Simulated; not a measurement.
# Rb2Ga3, PBE: a self-consistent calculation at fixed positions

Program: an electronic-structure code (development build), plane waves with its own PAW datasets. The cell is a known structure type with other elements put in, at an estimated volume. It was generated, and needn't be a real material.

## Input

Lengths are in Å, energies in eV and positions fractional. Keys for the starting density, mixing and convergence are left out.

```yaml
crystal:
  lattice:
    - [5.042643, 0.0, 0.0]
    - [-2.521322, 4.367061, 0.0]
    - [0.0, 0.0, 6.177836]
  atoms:
    - { symbol: Rb, position: [0.3333, 0.6667, 0.16] }
    - { symbol: Rb, position: [0.6667, 0.3333, 0.84] }
    - { symbol: Ga, position: [0.0, 0.0, 0.0] }
    - { symbol: Ga, position: [0.3333, 0.6667, 0.633] }
    - { symbol: Ga, position: [0.6667, 0.3333, 0.367] }
kpoints:
  mp_grid: { grid: [4, 4, 3], shift: [0.0, 0.0, 0.5] }
magnetization:
  spin_polarized: false
scf:
  occupations: { method: fermi_dirac }
  lower_state_search: "off"
hamiltonian:
  pseudopotentials: { kind: paw }
  xc: pbe
basis:
  ecutwfc: 420
```

## Result

- Free energy: -17879.6231 eV per cell, -3575.9246 eV per atom (its zero depends on the PAW datasets)
- Energy extrapolated to zero smearing: -17879.5615 eV per cell
- Valence electrons: 57
- k-points at the start of the run: 17
- Spin: not polarised

Electrons near each atom are the smooth valence density's integral over a sphere (radii in Å: Rb 1.40, Ga 1.40). The spheres may overlap, only waves up to 11 Å⁻¹ are summed, and the values aren't ionic charges.

| Atom | Electrons |
|---|---|
| Rb 1 | 7.67 |
| Rb 2 | 7.67 |
| Ga 3 | 11.78 |
| Ga 4 | 11.74 |
| Ga 5 | 11.74 |

Long-wave Fourier components of the smooth valence density, as the integral over the cell of the density times exp(-iG·r), in electrons:

| h k l | d, Å | Re | Im |
|---|---|---|---|
| 0 0 1 | 6.178 | 3.66 | 0.00 |
| 1 0 0 | 4.367 | -5.91 | 0.00 |
| 0 1 0 | 4.367 | -5.91 | 0.00 |
| 1 -1 0 | 4.367 | -5.93 | 0.00 |
| 1 0 1 | 3.566 | 19.1 | 0.00 |
| 1 0 -1 | 3.566 | 8.36 | 0.00 |
| 0 1 1 | 3.566 | 8.36 | 0.00 |
| 0 1 -1 | 3.566 | 19.1 | 0.00 |
| 1 -1 1 | 3.566 | 8.38 | 0.00 |
| 1 -1 -1 | 3.566 | 19.1 | 0.00 |
| 0 0 2 | 3.089 | 3.71 | 0.00 |
| 1 0 2 | 2.522 | -8.64 | 0.00 |
| 1 0 -2 | 2.522 | 29.4 | 0.00 |
| 0 1 2 | 2.522 | 29.4 | 0.00 |

This state isn't known to be the ground state.
